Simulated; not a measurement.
# Rb2S2Fe, r2SCAN: a self-consistent calculation at fixed positions

Program: an electronic-structure code (development build), plane waves with its own PAW datasets. The cell is a known structure type with other elements put in, at an estimated volume. It was generated, and needn't be a real material.

## Input

Lengths are in Å, energies in eV and positions fractional. Keys for the starting density, mixing and convergence are left out.

```yaml
crystal:
  lattice:
    - [0.0, 4.481499, 0.0]
    - [4.481499, 0.0, 0.0]
    - [2.24075, 2.24075, -7.070786]
  atoms:
    - { symbol: Rb, position: [0.3451, 0.3451, 0.3098] }
    - { symbol: Rb, position: [0.6549, 0.6549, 0.6902] }
    - { symbol: S, position: [0.1273, 0.1273, 0.7454] }
    - { symbol: S, position: [0.8727, 0.8727, 0.2546] }
    - { symbol: Fe, position: [0.0, 0.0, 0.0] }
kpoints:
  mp_grid: { grid: [4, 4, 3], shift: [0.5, 0.5, 0.0] }
magnetization:
  spin_polarized: false
scf:
  occupations: { method: fermi_dirac }
  lower_state_search: "off"
hamiltonian:
  pseudopotentials: { kind: paw }
  xc: r2scan
basis:
  ecutwfc: 500
```

## Result

- Free energy: -12853.3828 eV per cell, -2570.6766 eV per atom (its zero depends on the PAW datasets)
- Energy extrapolated to zero smearing: -12853.2709 eV per cell
- Valence electrons: 46
- k-points at the start of the run: 16
- Spin: not polarised

Electrons near each atom are the smooth valence density's integral over a sphere (radii in Å: Rb 1.40, S 1.32, Fe 1.40). The spheres may overlap, only waves up to 11 Å⁻¹ are summed, and the values aren't ionic charges.

| Atom | Electrons |
|---|---|
| Rb 1 | 7.50 |
| Rb 2 | 7.50 |
| S 3 | 6.00 |
| S 4 | 6.00 |
| Fe 5 | 16.94 |

Long-wave Fourier components of the smooth valence density, as its integral over the cell times exp(-iG·r), in electrons:

| h k l | d, Å | Re | Im |
|---|---|---|---|
| 0 0 1 | 7.071 | 9.24 | 0.00 |
| 0 1 1 | 4.272 | 12.5 | 0.00 |
| 1 0 1 | 4.272 | 12.5 | 0.00 |
| 0 1 0 | 4.272 | 12.5 | 0.00 |
| 1 0 0 | 4.272 | 12.5 | 0.00 |
| 0 0 2 | 3.535 | -1.59 | 0.00 |
| 0 1 2 | 3.248 | 16.5 | 0.00 |
| 1 0 2 | 3.248 | 16.5 | 0.00 |
| 0 1 -1 | 3.248 | 16.5 | 0.00 |
| 1 0 -1 | 3.248 | 16.5 | 0.00 |
| 1 1 1 | 3.169 | 26.5 | 0.00 |
| 1 -1 0 | 3.169 | 26.5 | 0.00 |
| 1 1 0 | 2.892 | 7.97 | 0.00 |
| 1 1 2 | 2.892 | 7.97 | 0.00 |

This state isn't known to be the ground state.
